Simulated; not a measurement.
# P2F2Au2Sc4Ga4, a composed functional: a self-consistent calculation at fixed positions

Program: an electronic-structure code (development build), plane waves with its own PAW datasets. The cell is a stack of two films. It was generated, and needn't be a real material.

## Input

Lengths are in Å, energies in eV and positions fractional. Keys for the starting density, mixing and convergence are left out.

```yaml
crystal:
  lattice:
    - [3.688425, -8.7e-05, -0.000193]
    - [-8.8e-05, 3.751478, -0.000626]
    - [-0.000964, -0.003073, 18.405587]
  atoms:
    - { symbol: P, position: [0.763475, 0.288516, 0.317057] }
    - { symbol: P, position: [0.288463, 0.780445, 0.322405] }
    - { symbol: F, position: [0.323404, 0.251955, 0.103526] }
    - { symbol: F, position: [0.767587, 0.758141, 0.164546] }
    - { symbol: Au, position: [0.273205, 0.301768, 0.21917] }
    - { symbol: Au, position: [0.83658, 0.797648, 0.054555] }
    - { symbol: Sc, position: [0.523633, 0.823348, 0.456423] }
    - { symbol: Sc, position: [0.590856, 0.293101, 0.760836] }
    - { symbol: Sc, position: [0.103552, 0.791752, 0.599031] }
    - { symbol: Sc, position: [0.172406, 0.37546, 0.930825] }
    - { symbol: Ga, position: [0.568967, 0.286739, 0.580288] }
    - { symbol: Ga, position: [0.566484, 0.775162, 0.891044] }
    - { symbol: Ga, position: [0.124187, 0.275096, 0.483788] }
    - { symbol: Ga, position: [0.092216, 0.805744, 0.790631] }
kpoints:
  mp_grid: { grid: [5, 5, 1], shift: [0.5, 0.0, 0.5] }
magnetization:
  spin_polarized: false
scf:
  occupations: { method: fermi_dirac }
  lower_state_search: "off"
hamiltonian:
  pseudopotentials: { kind: paw }
  xc: { exchange: { slater: 0.45, rpbe: 0.55 }, correlation: vwn5 }
basis:
  ecutwfc: 420
```

## Result

- Free energy: -52883.6845 eV per cell, -3777.4060 eV per atom (its zero depends on the PAW datasets)
- Energy extrapolated to zero smearing: -52883.5521 eV per cell
- Valence electrons: 158
- k-points at the start of the run: 13
- Spin: not polarised

Electrons near each atom are the smooth valence density's integral over a sphere (radii in Å: P 1.39, F 0.96, Au 1.40, Sc 1.40, Ga 1.40). The spheres may overlap, only waves up to 11 Å⁻¹ are summed, and the values aren't ionic charges.

| Atom | Electrons |
|---|---|
| P 1 | 4.35 |
| P 2 | 4.41 |
| F 3 | 6.64 |
| F 4 | 6.67 |
| Au 5 | 17.74 |
| Au 6 | 17.66 |
| Sc 7 | 9.82 |
| Sc 8 | 9.59 |
| Sc 9 | 9.68 |
| Sc 10 | 9.63 |
| Ga 11 | 12.47 |
| Ga 12 | 12.44 |
| Ga 13 | 12.52 |
| Ga 14 | 12.34 |

Long-wave Fourier components of the smooth valence density, as its integral over the cell times exp(-iG·r), in electrons:

| h k l | d, Å | Re | Im |
|---|---|---|---|
| 0 0 1 | 18.406 | 6.77 | 0.43 |
| 0 0 2 | 9.203 | 9.06 | -8.91 |
| 0 0 3 | 6.135 | -30.9 | 7.23 |
| 0 0 4 | 4.601 | 8.70 | -11.0 |
| 0 1 0 | 3.752 | -1.05 | 1.44 |
| 1 0 0 | 3.688 | -4.36 | -11.4 |
| 0 0 5 | 3.681 | 5.68 | -5.26 |
| 0 1 -1 | 3.676 | 10.6 | 17.1 |
| 0 1 1 | 3.676 | -12.4 | 21.5 |
| 1 0 -1 | 3.617 | 11.0 | 10.5 |
| 1 0 1 | 3.616 | -0.17 | 8.17 |
| 0 1 -2 | 3.474 | 13.1 | 8.13 |
| 0 1 2 | 3.474 | -6.20 | 6.89 |
| 1 0 -2 | 3.424 | -2.54 | 13.8 |

This state isn't known to be the ground state.
